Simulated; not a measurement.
# Li2ZrTeB6, HSE06: a self-consistent calculation at fixed positions

Program: an electronic-structure code (development build), plane waves with its own PAW datasets. The cell is a known structure type with other elements put in, at an estimated volume. It was generated, and needn't be a real material.

## Input

Lengths are in Å, energies in eV and positions fractional. Keys for the starting density, mixing and convergence are left out.

```yaml
crystal:
  lattice:
    - [5.153287, 0.0, 0.0]
    - [-2.576643, 4.462884, 0.0]
    - [-2.576643, 1.487628, 4.59897]
  atoms:
    - { symbol: Li, position: [0.29, 0.71, 0.87] }
    - { symbol: Li, position: [0.76, 0.24, 0.28] }
    - { symbol: Zr, position: [0.993, 0.007, 0.979] }
    - { symbol: Te, position: [0.5, 0.5, 0.5] }
    - { symbol: B, position: [0.126, 0.278, 0.231] }
    - { symbol: B, position: [0.722, 0.617, 0.231] }
    - { symbol: B, position: [0.383, 0.874, 0.231] }
    - { symbol: B, position: [0.228, 0.386, 0.728] }
    - { symbol: B, position: [0.614, 0.114, 0.728] }
    - { symbol: B, position: [0.886, 0.772, 0.728] }
kpoints:
  mp_grid: { grid: [3, 3, 2], shift: [0, 0, 0] }
magnetization:
  spin_polarized: false
scf:
  occupations: { method: gaussian, width: 0.0735 }
hamiltonian:
  pseudopotentials: { kind: paw }
  xc: hse06
basis:
  ecutwfc: 420
```

## Result

The hybrid ran on the mesh above. Its free energy and density were then corrected to a 4×4×4 mesh, by adding the change that a PBE run showed between the two meshes.

- Free energy: -12490.4857 eV per cell, -1249.0486 eV per atom (its zero depends on the PAW datasets)
- Valence electrons: 52
- k-points at the start of the run: 10
- Spin: not polarised

Electrons near each atom are the smooth valence density's integral over a sphere (radii in Å: Li 1.40, Zr 1.40, Te 1.40, B 1.15). The spheres may overlap, only waves up to 11 Å⁻¹ are summed, and the values aren't ionic charges.

| Atom | Electrons |
|---|---|
| Li 1 | 3.86 |
| Li 2 | 3.68 |
| Zr 3 | 11.66 |
| Te 4 | 15.53 |
| B 5 | 2.93 |
| B 6 | 2.93 |
| B 7 | 2.93 |
| B 8 | 2.98 |
| B 9 | 2.98 |
| B 10 | 2.98 |

Long-wave Fourier components of the smooth valence density, as its integral over the cell times exp(-iG·r), in electrons:

| h k l | d, Å | Re | Im |
|---|---|---|---|
| 0 0 1 | 4.599 | -2.46 | 0.59 |
| 1 0 0 | 4.246 | -4.00 | 0.27 |
| 1 -1 -1 | 4.246 | -4.00 | -0.27 |
| 0 1 0 | 4.246 | -4.00 | -0.27 |
| 1 0 -1 | 3.747 | 15.7 | -2.79 |
| 1 -1 0 | 3.747 | 15.7 | 2.79 |
| 0 1 1 | 3.747 | 15.7 | 2.79 |
| 0 1 -1 | 2.729 | 15.8 | 0.72 |
| 1 0 1 | 2.729 | 15.8 | -0.72 |
| 1 -1 -2 | 2.729 | 15.8 | 0.71 |
| 2 -1 -1 | 2.577 | 13.6 | 0.00 |
| 1 1 0 | 2.577 | 13.6 | 0.00 |
| 1 -2 -1 | 2.577 | 13.7 | 0.00 |
| 0 1 2 | 2.347 | -4.23 | 1.96 |

This state isn't known to be the ground state.
